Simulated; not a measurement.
# Zn2P2K2, a composed functional: a self-consistent calculation at fixed positions

Program: an electronic-structure code (development build), plane waves with its own PAW datasets. The cell is a crystal's, with a point defect. It was generated, and needn't be a real material.

## Input

Lengths are in Å, energies in eV and positions fractional. Keys for the starting density, mixing and convergence are left out.

```yaml
crystal:
  lattice:
    - [2.000118, 3.494066, -0.060831]
    - [-2.033696, 3.513452, -0.054182]
    - [-0.016487, -0.164627, 10.22137]
  atoms:
    - { symbol: Zn, position: [0.35477, 0.30015, 0.252706] }
    - { symbol: P, position: [0.643119, 0.711906, 0.740952] }
    - { symbol: Zn, position: [0.327774, 0.383856, 0.768497] }
    - { symbol: P, position: [0.655731, 0.660285, 0.267855] }
    - { symbol: K, position: [0.055781, 0.015007, 0.00966] }
    - { symbol: K, position: [0.05088, 0.980658, 0.492009] }
kpoints:
  mp_grid: { grid: [5, 5, 2], shift: [0.0, 0.5, 0.0] }
magnetization:
  spin_polarized: false
scf:
  occupations: { method: fermi_dirac }
  lower_state_search: "off"
hamiltonian:
  pseudopotentials: { kind: paw }
  xc: { exchange: r2scan, correlation: pbesol }
basis:
  ecutwfc: 500
```

## Result

- Free energy: -11279.6411 eV per cell, -1879.9402 eV per atom (its zero depends on the PAW datasets)
- Energy extrapolated to zero smearing: -11279.6408 eV per cell
- Valence electrons: 52
- k-points at the start of the run: 26
- Spin: not polarised

Electrons near each atom are the smooth valence density's integral over a sphere (radii in Å: Zn 1.40, P 1.39, K 1.40). The spheres may overlap, only waves up to 11 Å⁻¹ are summed, and the values aren't ionic charges.

| Atom | Electrons |
|---|---|
| Zn 1 | 11.48 |
| P 2 | 4.59 |
| Zn 3 | 11.44 |
| P 4 | 4.65 |
| K 5 | 7.85 |
| K 6 | 7.87 |

Long-wave Fourier components of the smooth valence density, as the integral over the cell of the density times exp(-iG·r), in electrons:

| h k l | d, Å | Re | Im |
|---|---|---|---|
| 0 0 1 | 10.217 | 0.33 | -0.95 |
| 0 0 2 | 5.109 | -14.0 | 3.02 |
| 0 1 0 | 3.510 | -0.11 | -9.89 |
| 1 1 0 | 3.502 | 0.97 | 8.36 |
| 1 0 0 | 3.481 | -1.92 | -14.8 |
| 0 0 3 | 3.406 | -1.58 | -1.39 |
| 1 1 -1 | 3.347 | 1.31 | -1.92 |
| 0 1 -1 | 3.333 | 2.29 | 1.68 |
| 1 0 -1 | 3.314 | -0.90 | -1.82 |
| 0 1 1 | 3.306 | -3.37 | -5.80 |
| 1 1 1 | 3.280 | -2.11 | 1.76 |
| 1 0 1 | 3.276 | 0.43 | -0.67 |
| 1 1 -2 | 2.933 | 19.7 | -14.3 |
| 0 1 -2 | 2.911 | 18.3 | 12.2 |

This state isn't known to be the ground state.
